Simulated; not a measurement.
# Mg2V4O8, PBE +U: a self-consistent calculation at fixed positions

Program: an electronic-structure code (development build), plane waves with its own PAW datasets. The cell is strained, with displaced atoms. It was generated, and needn't be a real material.

## Input

Lengths are in Å, energies in eV and positions fractional. Keys for the starting density, mixing and convergence are left out.

```yaml
crystal:
  lattice:
    - [-0.079969, 4.278513, 4.332473]
    - [4.165656, 0.002329, 4.250175]
    - [4.105998, 4.136558, 0.061987]
  atoms:
    - { symbol: Mg, position: [0.993464, 0.001916, 0.016386] }
    - { symbol: Mg, position: [0.219987, 0.260463, 0.265188] }
    - { symbol: V, position: [0.640071, 0.605625, 0.611603] }
    - { symbol: V, position: [0.127056, 0.627105, 0.651398] }
    - { symbol: V, position: [0.643067, 0.614578, 0.13844] }
    - { symbol: V, position: [0.611187, 0.123599, 0.640658] }
    - { symbol: O, position: [0.395977, 0.401928, 0.373908] }
    - { symbol: O, position: [0.407715, 0.852125, 0.851216] }
    - { symbol: O, position: [0.368852, 0.393296, 0.850326] }
    - { symbol: O, position: [0.858393, 0.387279, 0.887326] }
    - { symbol: O, position: [0.843822, 0.37385, 0.391989] }
    - { symbol: O, position: [0.860566, 0.910658, 0.841003] }
    - { symbol: O, position: [0.405949, 0.825419, 0.368488] }
    - { symbol: O, position: [0.87107, 0.84434, 0.415691] }
kpoints:
  mp_grid: { grid: [4, 4, 4], shift: [0.0, 0.0, 0.0] }
magnetization:
  spin_polarized: true
scf:
  occupations: { method: fermi_dirac }
hamiltonian:
  pseudopotentials: { kind: paw }
  xc: pbe
  hubbard:
    projectors: all-electron-ortho-atomic
    sites: [{ species: V, l: d, u_eff: 1.45 }]
basis:
  ecutwfc: 420
```

## Result

- Free energy: -20044.9320 eV per cell, -1431.7809 eV per atom (its zero depends on the PAW datasets)
- Energy extrapolated to zero smearing: -20044.9173 eV per cell
- Valence electrons: 120
- k-points at the start of the run: 36
- Spin: collinear
- Total spin moment of the cell: about 4.0 μB

Electrons near each atom are the smooth valence density's integral over a sphere (radii in Å: Mg 1.40, V 1.40, O 0.95). The spheres may overlap, only waves up to 11 Å⁻¹ are summed, and the values aren't ionic charges. The spin moments are the program's own, from other spheres that don't overlap.

| Atom | Electrons | Spin moment, μB |
|---|---|---|
| Mg 1 | 10.00 | 0.00 |
| Mg 2 | 9.62 | 0.00 |
| V 3 | 12.93 | 1.40 |
| V 4 | 12.78 | -1.34 |
| V 5 | 13.13 | 1.34 |
| V 6 | 12.84 | 1.43 |
| O 7 | 5.75 | 0.02 |
| O 8 | 5.72 | -0.02 |
| O 9 | 5.82 | 0.01 |
| O 10 | 5.77 | 0.01 |
| O 11 | 5.87 | -0.01 |
| O 12 | 5.79 | 0.01 |
| O 13 | 5.80 | 0.00 |
| O 14 | 5.77 | 0.01 |

Long-wave Fourier components of the smooth valence density, as its integral over the cell times exp(-iG·r), in electrons:

| h k l | d, Å | Re | Im |
|---|---|---|---|
| 1 0 0 | 4.982 | -7.60 | 11.5 |
| 1 1 1 | 4.857 | -12.6 | -6.50 |
| 0 1 0 | 4.856 | -11.5 | 7.89 |
| 0 0 1 | 4.763 | -9.36 | 9.12 |
| 1 1 0 | 4.258 | 2.23 | -1.03 |
| 1 0 1 | 4.203 | 3.30 | -1.55 |
| 0 1 1 | 4.174 | 2.22 | 0.68 |
| 2 1 1 | 3.043 | 14.7 | 2.38 |
| 1 -1 0 | 3.012 | 14.3 | 1.88 |
| 1 0 -1 | 2.987 | 14.1 | 0.08 |
| 1 2 1 | 2.975 | 15.0 | -1.84 |
| 0 1 -1 | 2.942 | 14.3 | -3.91 |
| 1 1 2 | 2.914 | 14.2 | -3.67 |
| 2 1 0 | 2.595 | 17.8 | 15.8 |

This state isn't known to be the ground state.
